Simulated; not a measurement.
# Se4K4Na4, r2SCAN: a self-consistent calculation at fixed positions

Program: an electronic-structure code (development build), plane waves with its own PAW datasets. The cell is a known structure type with other elements put in, at an estimated volume. It was generated, and needn't be a real material.

## Input

Lengths are in Å, energies in eV and positions fractional. Keys for the starting density, mixing and convergence are left out.

```yaml
crystal:
  lattice:
    - [8.277584, 0.0, 0.0]
    - [0.0, 4.987339, 0.0]
    - [0.0, 0.0, 9.000331]
  atoms:
    - { symbol: Se, position: [0.2886, 0.25, 0.8934] }
    - { symbol: Se, position: [0.2114, 0.75, 0.3934] }
    - { symbol: Se, position: [0.7886, 0.25, 0.6066] }
    - { symbol: Se, position: [0.7114, 0.75, 0.1066] }
    - { symbol: K, position: [0.0133, 0.25, 0.1847] }
    - { symbol: K, position: [0.4867, 0.75, 0.6847] }
    - { symbol: K, position: [0.5133, 0.25, 0.3153] }
    - { symbol: K, position: [0.9867, 0.75, 0.8153] }
    - { symbol: Na, position: [0.147, 0.25, 0.5751] }
    - { symbol: Na, position: [0.353, 0.75, 0.0751] }
    - { symbol: Na, position: [0.647, 0.25, 0.9249] }
    - { symbol: Na, position: [0.853, 0.75, 0.4249] }
kpoints:
  mp_grid: { grid: [2, 4, 2], shift: [0.0, 0.0, 0.0] }
magnetization:
  spin_polarized: false
scf:
  occupations: { method: cold, width: 0.0371 }
  lower_state_search: "off"
hamiltonian:
  pseudopotentials: { kind: paw }
  xc: r2scan
basis:
  ecutwfc: 500
```

## Result

- Free energy: -34052.3742 eV per cell, -2837.6978 eV per atom (its zero depends on the PAW datasets)
- Energy extrapolated to zero smearing: -34052.3742 eV per cell
- Valence electrons: 136
- k-points at the start of the run: 12
- Spin: not polarised

Electrons near each atom are the smooth valence density's integral over a sphere (radii in Å: Se 1.40, K 1.40, Na 1.40). The spheres may overlap, only waves up to 11 Å⁻¹ are summed, and the values aren't ionic charges.

| Atom | Electrons |
|---|---|
| Se 1 | 14.99 |
| Se 2 | 14.99 |
| Se 3 | 14.99 |
| Se 4 | 14.99 |
| K 5 | 7.81 |
| K 6 | 7.81 |
| K 7 | 7.81 |
| K 8 | 7.81 |
| Na 9 | 8.24 |
| Na 10 | 8.24 |
| Na 11 | 8.24 |
| Na 12 | 8.24 |

Long-wave Fourier components of the smooth valence density, as the integral over the cell of the density times exp(-iG·r), in electrons:

| h k l | d, Å | Re | Im |
|---|---|---|---|
| 1 0 1 | 6.093 | -16.6 | 0.00 |
| 1 0 -1 | 6.093 | -16.6 | 0.00 |
| 0 0 2 | 4.500 | 12.1 | 0.00 |
| 0 1 1 | 4.362 | 23.0 | 0.00 |
| 0 1 -1 | 4.362 | -23.0 | 0.00 |
| 2 0 0 | 4.139 | -29.5 | 0.00 |
| 1 0 2 | 3.954 | 28.2 | 0.00 |
| 1 0 -2 | 3.954 | -28.2 | 0.00 |
| 1 1 1 | 3.859 | -18.8 | 0.00 |
| 1 1 -1 | 3.859 | -18.8 | 0.00 |
| 1 -1 1 | 3.859 | 18.8 | 0.00 |
| 1 -1 -1 | 3.859 | 18.8 | 0.00 |
| 2 0 1 | 3.760 | -5.57 | 0.00 |
| 2 0 -1 | 3.760 | 5.57 | 0.00 |

This state isn't known to be the ground state.
